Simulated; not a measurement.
# In3Rh3Dy3, PBE: a self-consistent calculation at fixed positions

Program: an electronic-structure code (development build), plane waves with its own PAW datasets. The cell is a known structure type with other elements put in, then strained and with its atoms displaced. It was generated, and needn't be a real material.

## Input

Lengths are in Å, energies in eV and positions fractional. Keys for the starting density, mixing and convergence are left out.

```yaml
crystal:
  lattice:
    - [3.678319, 6.470185, -0.027363]
    - [-3.742037, 6.506973, -0.044393]
    - [0.009015, -0.021931, 4.021493]
  atoms:
    - { symbol: In, position: [0.746661, 0.254087, 0.045785] }
    - { symbol: In, position: [0.229014, 0.998491, 0.972976] }
    - { symbol: In, position: [0.019482, 0.767186, 0.005231] }
    - { symbol: Rh, position: [0.008252, 0.992639, 0.424998] }
    - { symbol: Rh, position: [0.294167, 0.37208, 0.04744] }
    - { symbol: Rh, position: [0.613131, 0.681228, 0.052666] }
    - { symbol: Dy, position: [0.368139, 0.607899, 0.562354] }
    - { symbol: Dy, position: [0.579337, 0.02319, 0.406806] }
    - { symbol: Dy, position: [0.941118, 0.408626, 0.491218] }
kpoints:
  mp_grid: { grid: [3, 3, 5], shift: [0.5, 0.0, 0.5] }
magnetization:
  spin_polarized: false
scf:
  occupations: { method: fermi_dirac }
  lower_state_search: "off"
hamiltonian:
  pseudopotentials: { kind: paw }
  xc: pbe
basis:
  ecutwfc: 420
```

## Result

- Free energy: -67810.6966 eV per cell, -7534.5218 eV per atom (its zero depends on the PAW datasets)
- Energy extrapolated to zero smearing: -67809.5273 eV per cell
- Valence electrons: 150
- k-points at the start of the run: 23
- Spin: not polarised

Electrons near each atom are the smooth valence density's integral over a sphere (radii in Å: In 1.40, Rh 1.40, Dy 1.40). The spheres may overlap, only waves up to 11 Å⁻¹ are summed, and the values aren't ionic charges.

| Atom | Electrons |
|---|---|
| In 1 | 11.72 |
| In 2 | 11.76 |
| In 3 | 11.84 |
| Rh 4 | 16.71 |
| Rh 5 | 16.23 |
| Rh 6 | 16.26 |
| Dy 7 | 18.05 |
| Dy 8 | 17.93 |
| Dy 9 | 17.94 |

Long-wave Fourier components of the smooth valence density, as its integral over the cell times exp(-iG·r), in electrons:

| h k l | d, Å | Re | Im |
|---|---|---|---|
| 1 1 0 | 6.488 | 11.9 | -2.88 |
| 0 1 0 | 6.469 | -0.67 | 2.57 |
| 1 0 0 | 6.414 | 0.94 | -5.03 |
| 0 0 1 | 4.021 | -0.71 | -18.9 |
| 1 2 0 | 3.753 | 7.85 | 16.7 |
| 2 1 0 | 3.721 | 23.8 | -15.0 |
| 1 -1 0 | 3.710 | 0.15 | 14.1 |
| 1 1 -1 | 3.435 | -7.78 | -5.54 |
| 0 1 -1 | 3.430 | 1.62 | 14.0 |
| 1 0 -1 | 3.409 | -17.6 | -6.13 |
| 1 0 1 | 3.405 | 3.34 | -4.44 |
| 1 1 1 | 3.401 | 0.47 | 8.21 |
| 0 1 1 | 3.401 | -9.82 | -7.88 |
| 2 2 0 | 3.244 | 1.36 | 1.09 |

This state isn't known to be the ground state.
